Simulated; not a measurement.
# Pd4Sn2Mn2, a composed functional: a self-consistent calculation at fixed positions

Program: an electronic-structure code (development build), plane waves with its own PAW datasets. The cell is a crystal's, with a point defect. It was generated, and needn't be a real material.

## Input

Lengths are in Å, energies in eV and positions fractional. Keys for the starting density, mixing and convergence are left out.

```yaml
crystal:
  lattice:
    - [-3.216342, -0.011113, 3.219956]
    - [3.221075, 0.003523, 3.224689]
    - [0.014636, 6.434778, -0.00759]
  atoms:
    - { symbol: Pd, position: [0.990882, 0.941831, 0.474522] }
    - { symbol: Pd, position: [0.493651, 0.589114, 0.996565] }
    - { symbol: Pd, position: [0.014627, 0.549438, 0.813925] }
    - { symbol: Sn, position: [0.480956, 0.033162, 0.265632] }
    - { symbol: Mn, position: [0.00341, 0.493519, 0.228396] }
    - { symbol: Mn, position: [0.491396, 0.024382, 0.760854] }
    - { symbol: Pd, position: [0.000982, 0.998504, 0.02549] }
    - { symbol: Sn, position: [0.464919, 0.528652, 0.477648] }
kpoints:
  mp_grid: { grid: [4, 4, 3], shift: [0.0, 0.5, 0.0] }
magnetization:
  spin_polarized: false
scf:
  occupations: { method: fermi_dirac }
  lower_state_search: "off"
hamiltonian:
  pseudopotentials: { kind: paw }
  xc: { exchange: { b88: 0.54, rpbe: 0.46 }, correlation: pbesol }
basis:
  ecutwfc: 420
```

## Result

- Free energy: -47889.7503 eV per cell, -5986.2188 eV per atom (its zero depends on the PAW datasets)
- Energy extrapolated to zero smearing: -47889.4832 eV per cell
- Valence electrons: 130
- k-points at the start of the run: 24
- Spin: not polarised

Electrons near each atom are the smooth valence density's integral over a sphere (radii in Å: Pd 1.40, Sn 1.40, Mn 1.40). The spheres may overlap, only waves up to 11 Å⁻¹ are summed, and the values aren't ionic charges.

| Atom | Electrons |
|---|---|
| Pd 1 | 17.37 |
| Pd 2 | 17.47 |
| Pd 3 | 17.39 |
| Sn 4 | 12.53 |
| Mn 5 | 14.47 |
| Mn 6 | 14.17 |
| Pd 7 | 17.46 |
| Sn 8 | 12.44 |

Long-wave Fourier components of the smooth valence density, as its integral over the cell times exp(-iG·r), in electrons:

| h k l | d, Å | Re | Im |
|---|---|---|---|
| 0 0 1 | 6.435 | 12.2 | -3.54 |
| 0 1 0 | 4.558 | 1.75 | 15.0 |
| 1 0 0 | 4.551 | 8.45 | -5.78 |
| 1 0 -1 | 3.724 | 2.61 | 4.91 |
| 0 1 1 | 3.722 | -11.5 | 1.31 |
| 0 1 -1 | 3.717 | -4.33 | 3.58 |
| 1 0 1 | 3.707 | 2.98 | -4.42 |
| 1 1 0 | 3.222 | 1.27 | 5.78 |
| 1 -1 0 | 3.219 | 0.51 | -0.60 |
| 0 0 2 | 3.217 | 5.74 | 12.0 |
| 1 1 -1 | 2.884 | 1.23 | -2.67 |
| 1 -1 -1 | 2.884 | -5.14 | 12.8 |
| 1 1 1 | 2.878 | -5.98 | -14.9 |
| 1 -1 1 | 2.873 | -0.82 | -1.13 |

This state isn't known to be the ground state.
